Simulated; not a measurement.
# P4Co8, r2SCAN: a self-consistent calculation at fixed positions

Program: an electronic-structure code (development build), plane waves with its own PAW datasets. The cell matches entry 9009202 of the Crystallography Open Database, at 0.992 times its volume per atom.

## Input

Lengths are in Å, energies in eV and positions fractional. Keys for the starting density, mixing and convergence are left out.

```yaml
crystal:
  lattice:
    - [6.590236, 0.0, 0.0]
    - [0.0, 5.630822, 0.0]
    - [0.0, 0.0, 3.503556]
  atoms:
    - { symbol: P, position: [0.1249, 0.2461, 0.25] }
    - { symbol: P, position: [0.8751, 0.7539, 0.75] }
    - { symbol: P, position: [0.6249, 0.2539, 0.75] }
    - { symbol: P, position: [0.3751, 0.7461, 0.25] }
    - { symbol: Co, position: [0.0647, 0.856, 0.25] }
    - { symbol: Co, position: [0.9353, 0.144, 0.75] }
    - { symbol: Co, position: [0.5647, 0.644, 0.75] }
    - { symbol: Co, position: [0.4353, 0.356, 0.25] }
    - { symbol: Co, position: [0.8343, 0.4685, 0.25] }
    - { symbol: Co, position: [0.1657, 0.5315, 0.75] }
    - { symbol: Co, position: [0.3343, 0.0315, 0.75] }
    - { symbol: Co, position: [0.6657, 0.9685, 0.25] }
kpoints:
  mp_grid: { grid: [3, 3, 5], shift: [0.5, 0.5, 0.5] }
magnetization:
  spin_polarized: false
scf:
  occupations: { method: fermi_dirac }
  lower_state_search: "off"
hamiltonian:
  pseudopotentials: { kind: paw }
  xc: r2scan
basis:
  ecutwfc: 500
```

## Result

- Free energy: -44093.4147 eV per cell, -3674.4512 eV per atom (its zero depends on the PAW datasets)
- Energy extrapolated to zero smearing: -44093.2013 eV per cell
- Valence electrons: 156
- k-points at the start of the run: 12
- Spin: not polarised

Electrons near each atom are the smooth valence density's integral over a sphere (radii in Å: P 1.39, Co 1.39). The spheres may overlap, only waves up to 11 Å⁻¹ are summed, and the values aren't ionic charges.

| Atom | Electrons |
|---|---|
| P 1 | 5.45 |
| P 2 | 5.45 |
| P 3 | 5.45 |
| P 4 | 5.45 |
| Co 5 | 17.61 |
| Co 6 | 17.61 |
| Co 7 | 17.61 |
| Co 8 | 17.61 |
| Co 9 | 17.01 |
| Co 10 | 17.01 |
| Co 11 | 17.01 |
| Co 12 | 17.01 |

Long-wave Fourier components of the smooth valence density, as its integral over the cell times exp(-iG·r), in electrons:

| h k l | d, Å | Re | Im |
|---|---|---|---|
| 1 1 0 | 4.281 | 4.42 | 0.00 |
| 1 -1 0 | 4.281 | 4.42 | 0.00 |
| 2 0 0 | 3.295 | 10.6 | 0.00 |
| 1 0 1 | 3.094 | 18.6 | 0.00 |
| 1 0 -1 | 3.094 | -18.6 | 0.00 |
| 2 1 0 | 2.844 | 30.4 | 0.00 |
| 2 -1 0 | 2.844 | -30.4 | 0.00 |
| 0 2 0 | 2.815 | 27.5 | 0.00 |
| 1 1 1 | 2.711 | 25.9 | 0.00 |
| 1 1 -1 | 2.711 | -25.9 | 0.00 |
| 1 -1 1 | 2.711 | -25.9 | 0.00 |
| 1 -1 -1 | 2.711 | 25.9 | 0.00 |
| 1 2 0 | 2.589 | 2.30 | 0.00 |
| 1 -2 0 | 2.589 | -2.30 | 0.00 |

This state isn't known to be the ground state.
